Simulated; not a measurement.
# Cl2O2Ni2, r2SCAN with spin-orbit coupling: a self-consistent calculation at fixed positions

Program: an electronic-structure code (development build), plane waves with its own PAW datasets. The cell is a known structure type with other elements put in, then strained and with its atoms displaced. It was generated, and needn't be a real material.

## Input

Lengths are in Å, energies in eV and positions fractional. Keys for the starting density, mixing and convergence are left out.

```yaml
crystal:
  lattice:
    - [3.526623, 0.049222, -0.029373]
    - [0.049222, 3.492899, 0.004562]
    - [-0.058851, 0.009141, 6.976575]
  atoms:
    - { symbol: Cl, position: [0.526308, 0.977529, 0.63906] }
    - { symbol: Cl, position: [0.960442, 0.473344, 0.34534] }
    - { symbol: O, position: [0.971996, 0.005479, 0.986538] }
    - { symbol: O, position: [0.499747, 0.493092, 0.015514] }
    - { symbol: Ni, position: [0.486792, 0.000678, 0.152046], spin: 2, spin_axis: [0.99987, 0.01396, -0.00833] }
    - { symbol: Ni, position: [0.959024, 0.483476, 0.857953], spin: 2, spin_axis: [0.99987, 0.01396, -0.00833] }
kpoints:
  mp_grid: { grid: [5, 5, 3], shift: [0.5, 0.0, 0.0] }
magnetization:
  noncollinear: true
  spin_orbit: true
scf:
  occupations: { method: fermi_dirac, width: 0.0139 }
hamiltonian:
  pseudopotentials: { kind: paw_fr }
  xc: r2scan
total_charge: -1
basis:
  ecutwfc: 500
```

## Result

- Free energy: -14980.8485 eV per cell, -2496.8081 eV per atom (its zero depends on the PAW datasets)
- Energy extrapolated to zero smearing: -14980.8479 eV per cell
- Valence electrons: 63
- k-points at the start of the run: 75
- Spin: spinor wavefunctions
- Total spin moment of the cell: about (5.0, 0.1, 0.0) μB

Electrons near each atom are the smooth valence density's integral over a sphere (radii in Å: Cl 1.28, O 0.95, Ni 1.38). The spheres may overlap, only waves up to 11 Å⁻¹ are summed, and the values aren't ionic charges. The spin moments are the program's own, under a smooth weight round each atom that overlaps its neighbours', so an atom can show some of a neighbour's spin and they needn't add up to the total.

| Atom | Electrons | Spin moment (x, y, z), μB |
|---|---|---|
| Cl 1 | 6.28 | 0.11, 0.00, 0.00 |
| Cl 2 | 6.29 | 0.12, 0.00, 0.00 |
| O 3 | 5.71 | 0.76, 0.01, -0.01 |
| O 4 | 5.68 | 0.82, 0.01, -0.01 |
| Ni 5 | 17.46 | 1.71, 0.02, -0.01 |
| Ni 6 | 17.60 | 1.74, 0.02, -0.01 |

Long-wave Fourier components of the smooth valence density, as its integral over the cell times exp(-iG·r), in electrons:

| h k l | d, Å | Re | Im |
|---|---|---|---|
| 0 0 1 | 6.976 | 24.2 | -1.07 |
| 1 0 0 | 3.525 | -0.57 | 5.08 |
| 0 1 0 | 3.492 | 0.11 | -2.03 |
| 0 0 2 | 3.488 | -0.43 | 0.12 |
| 1 0 -1 | 3.168 | 4.14 | -15.0 |
| 0 1 1 | 3.126 | -0.80 | -16.2 |
| 1 0 1 | 3.125 | -2.72 | 17.7 |
| 0 1 -1 | 3.119 | -1.02 | 13.7 |
| 1 1 0 | 2.516 | -20.9 | -5.58 |
| 1 0 -2 | 2.501 | 5.37 | -29.3 |
| 0 1 2 | 2.471 | 0.93 | -26.6 |
| 0 1 -2 | 2.464 | -2.90 | 26.7 |
| 1 0 2 | 2.459 | -3.17 | 28.9 |
| 1 -1 0 | 2.447 | -21.2 | -1.73 |

This state isn't known to be the ground state.
